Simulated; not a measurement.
# Ir3Se3, PBE with spin-orbit coupling: a self-consistent calculation at fixed positions

Program: an electronic-structure code (development build), plane waves with its own PAW datasets. The cell is a known structure type with other elements put in, at an estimated volume. It was generated, and needn't be a real material.

## Input

Lengths are in Å, energies in eV and positions fractional. Keys for the starting density, mixing and convergence are left out.

```yaml
crystal:
  lattice:
    - [5.17251332, 2.98635609, 1.12922032]
    - [-5.17251332, 2.98635609, 1.12922032]
    - [0.0, -5.97270125, 1.12922032]
  atoms:
    - { symbol: Ir, position: [0.00019, 0.26362, 0.00019], spin: 1, spin_axis: [0.0, -0.98259, 0.18577] }
    - { symbol: Ir, position: [0.00019, 0.00019, 0.26362], spin: 1, spin_axis: [0.0, -0.98259, 0.18577] }
    - { symbol: Ir, position: [0.26362, 0.00019, 0.00019], spin: 1, spin_axis: [0.0, -0.98259, 0.18577] }
    - { symbol: Se, position: [0.7288, 0.3916, 0.7288] }
    - { symbol: Se, position: [0.7288, 0.7288, 0.3916] }
    - { symbol: Se, position: [0.3916, 0.7288, 0.7288] }
kpoints:
  mp_grid: { grid: [6, 6, 6], shift: [0.0, 0.0, 0.0] }
magnetization:
  noncollinear: true
  spin_orbit: true
scf:
  occupations: { method: cold, width: 0.103 }
hamiltonian:
  pseudopotentials: { kind: paw_fr }
  xc: pbe
basis:
  ecutwfc: 420
```

## Result

- Free energy: -52308.2686 eV per cell, -8718.0448 eV per atom (its zero depends on the PAW datasets)
- Energy extrapolated to zero smearing: -52308.2689 eV per cell
- Valence electrons: 99
- k-points at the start of the run: 114
- Spin: spinor wavefunctions, with every site's spin moment under 0.01 μB

Electrons near each atom are the smooth valence density's integral over a sphere (radii in Å: Ir 1.40, Se 1.40). The spheres may overlap, only waves up to 11 Å⁻¹ are summed, and the values aren't ionic charges.

| Atom | Electrons |
|---|---|
| Ir 1 | 16.23 |
| Ir 2 | 16.23 |
| Ir 3 | 16.23 |
| Se 4 | 15.45 |
| Se 5 | 15.45 |
| Se 6 | 15.45 |

Long-wave Fourier components of the smooth valence density, as its integral over the cell times exp(-iG·r), in electrons:

| h k l | d, Å | Re | Im |
|---|---|---|---|
| 0 1 -1 | 5.173 | 11.1 | 0.00 |
| 1 0 -1 | 5.173 | 11.1 | 0.00 |
| 1 -1 0 | 5.173 | 11.1 | 0.00 |
| 0 1 0 | 3.169 | 8.45 | 4.69 |
| 1 0 0 | 3.169 | 8.45 | 4.69 |
| 0 0 1 | 3.169 | 8.45 | 4.69 |
| 1 1 -2 | 2.986 | -27.5 | 6.57 |
| 1 -2 1 | 2.986 | -27.5 | 6.57 |
| 2 -1 -1 | 2.986 | -27.5 | -6.57 |
| 1 1 -1 | 2.702 | -8.67 | -25.6 |
| 1 -1 1 | 2.702 | -8.67 | -25.6 |
| 1 -1 -1 | 2.702 | -8.67 | 25.6 |
| 0 2 -2 | 2.586 | -7.33 | 0.00 |
| 2 0 -2 | 2.586 | -7.33 | 0.00 |

This state isn't known to be the ground state.
